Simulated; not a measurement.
# SeHg, a composed functional: a self-consistent calculation at fixed positions

Program: an electronic-structure code (development build), plane waves with its own PAW datasets. The cell is a known structure type with other elements put in, at an estimated volume, with no exact symmetry. It was generated, and needn't be a real material.

## Input

Lengths are in Å, energies in eV and positions fractional. Keys for the starting density, mixing and convergence are left out.

```yaml
crystal:
  lattice:
    - [0.0058519, 2.84205294, 2.87243674]
    - [2.87587617, -0.03025468, 2.90854431]
    - [2.92691443, 2.92919878, -0.08129294]
  atoms:
    - { symbol: Se, position: [0.237943, 0.280302, 0.224654] }
    - { symbol: Hg, position: [0.927278, 0.051519, 0.020908] }
kpoints:
  mp_grid: { grid: [5, 5, 5], shift: [0.0, 0.5, 0.0] }
magnetization:
  spin_polarized: false
scf:
  occupations: { method: gaussian, width: 0.0262 }
  lower_state_search: "off"
hamiltonian:
  pseudopotentials: { kind: paw }
  xc:
    exchange: { pbe: { weight: 1.0, kappa: 0.935, mu: 0.1848 } }
    correlation: { pbe: { weight: 1.0, beta: 0.0724 } }
basis:
  ecutwfc: 420
```

## Result

- Free energy: -19205.9534 eV per cell, -9602.9767 eV per atom (its zero depends on the PAW datasets)
- Energy extrapolated to zero smearing: -19205.9534 eV per cell
- Valence electrons: 36
- k-points at the start of the run: 63
- Spin: not polarised

Electrons near each atom are the smooth valence density's integral over a sphere (radii in Å: Se 1.40, Hg 1.40). The spheres may overlap, only waves up to 11 Å⁻¹ are summed, and the values aren't ionic charges.

| Atom | Electrons |
|---|---|
| Se 1 | 15.37 |
| Hg 2 | 18.87 |

Long-wave Fourier components of the smooth valence density, as its integral over the cell times exp(-iG·r), in electrons:

| h k l | d, Å | Re | Im |
|---|---|---|---|
| 0 0 1 | 3.444 | 15.6 | -13.5 |
| 0 1 0 | 3.365 | 10.7 | -15.8 |
| 1 1 1 | 3.319 | 13.0 | 11.6 |
| 1 0 0 | 3.310 | 12.9 | -5.59 |
| 1 1 0 | 2.929 | 1.47 | 2.86 |
| 1 0 1 | 2.899 | 1.13 | 1.41 |
| 0 1 1 | 2.898 | 0.24 | -5.01 |
| 0 1 -1 | 2.103 | 15.9 | -4.38 |
| 1 0 -1 | 2.076 | 14.9 | 3.95 |
| 1 1 2 | 2.069 | 16.0 | 0.54 |
| 1 2 1 | 2.045 | 15.5 | -3.71 |
| 1 -1 0 | 2.030 | 13.2 | 7.71 |
| 2 1 1 | 2.020 | 14.9 | 4.47 |
| 1 1 -1 | 1.793 | 4.30 | -4.95 |

This state isn't known to be the ground state.
